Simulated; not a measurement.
# OsScSr2O6, LDA +U with spin-orbit coupling: a self-consistent calculation at fixed positions

Program: an electronic-structure code (development build), plane waves with its own PAW datasets. The cell is a known structure type with other elements put in, at an estimated volume. It was generated, and needn't be a real material.

## Input

Lengths are in Å, energies in eV and positions fractional. Keys for the starting density, mixing and convergence are left out.

```yaml
crystal:
  lattice:
    - [0.0, 4.04227825, 4.04227825]
    - [4.04227825, 0.0, 4.04227825]
    - [4.04227825, 4.04227825, 0.0]
  atoms:
    - { symbol: Os, position: [0.0, 0.0, 0.0] }
    - { symbol: Sc, position: [0.5, 0.5, 0.5] }
    - { symbol: Sr, position: [0.25, 0.25, 0.25] }
    - { symbol: Sr, position: [0.75, 0.75, 0.75] }
    - { symbol: O, position: [0.762228361, 0.237771639, 0.237771639] }
    - { symbol: O, position: [0.237771639, 0.762228361, 0.762228361] }
    - { symbol: O, position: [0.237771639, 0.762228361, 0.237771639] }
    - { symbol: O, position: [0.762228361, 0.237771639, 0.762228361] }
    - { symbol: O, position: [0.237771639, 0.237771639, 0.762228361] }
    - { symbol: O, position: [0.762228361, 0.762228361, 0.237771639] }
kpoints:
  mp_grid: { grid: [4, 4, 4], shift: [0.0, 0.0, 0.0] }
magnetization:
  noncollinear: true
  spin_orbit: true
scf:
  occupations: { method: fermi_dirac }
hamiltonian:
  pseudopotentials: { kind: paw_fr }
  xc: lda
  hubbard:
    projectors: all-electron-ortho-atomic
    sites: [{ species: Os, l: d, u_eff: 1.86 }]
basis:
  ecutwfc: 420
```

## Result

- Free energy: -23466.0635 eV per cell, -2346.6064 eV per atom (its zero depends on the PAW datasets)
- Energy extrapolated to zero smearing: -23466.0039 eV per cell
- Valence electrons: 83
- k-points at the start of the run: 8
- Spin: spinor wavefunctions, with every site's spin moment under 0.01 μB

Electrons near each atom are the smooth valence density's integral over a sphere (radii in Å: Os 1.40, Sc 1.40, Sr 1.40, O 0.95). The spheres may overlap, only waves up to 11 Å⁻¹ are summed, and the values aren't ionic charges.

| Atom | Electrons |
|---|---|
| Os 1 | 15.93 |
| Sc 2 | 10.05 |
| Sr 3 | 7.99 |
| Sr 4 | 7.99 |
| O 5 | 5.70 |
| O 6 | 5.70 |
| O 7 | 5.70 |
| O 8 | 5.70 |
| O 9 | 5.70 |
| O 10 | 5.70 |

Eigenvalues of the Hubbard occupation matrices (spin and orbital together):

- Os 1 5d: 0.42 0.42 0.43 0.43 0.43 0.43 0.83 0.83 0.83 0.83

Long-wave Fourier components of the smooth valence density, as the integral over the cell of the density times exp(-iG·r), in electrons:

| h k l | d, Å | Re | Im |
|---|---|---|---|
| 0 0 1 | 4.668 | 6.27 | 0.00 |
| 0 1 0 | 4.668 | 6.27 | 0.00 |
| 1 0 0 | 4.668 | 6.27 | 0.00 |
| 1 1 1 | 4.668 | 6.27 | 0.00 |
| 0 1 1 | 4.042 | 17.1 | 0.00 |
| 1 0 1 | 4.042 | 17.1 | 0.00 |
| 1 1 0 | 4.042 | 17.1 | 0.00 |
| 0 1 -1 | 2.858 | 14.7 | 0.00 |
| 1 0 -1 | 2.858 | 14.7 | 0.00 |
| 1 1 2 | 2.858 | 14.7 | 0.00 |
| 1 2 1 | 2.858 | 14.7 | 0.00 |
| 1 -1 0 | 2.858 | 14.7 | 0.00 |
| 2 1 1 | 2.858 | 14.7 | 0.00 |
| 0 1 2 | 2.438 | 1.25 | 0.00 |

A later search on this cell and these settings reached a lower state, so the state above isn't the ground state.
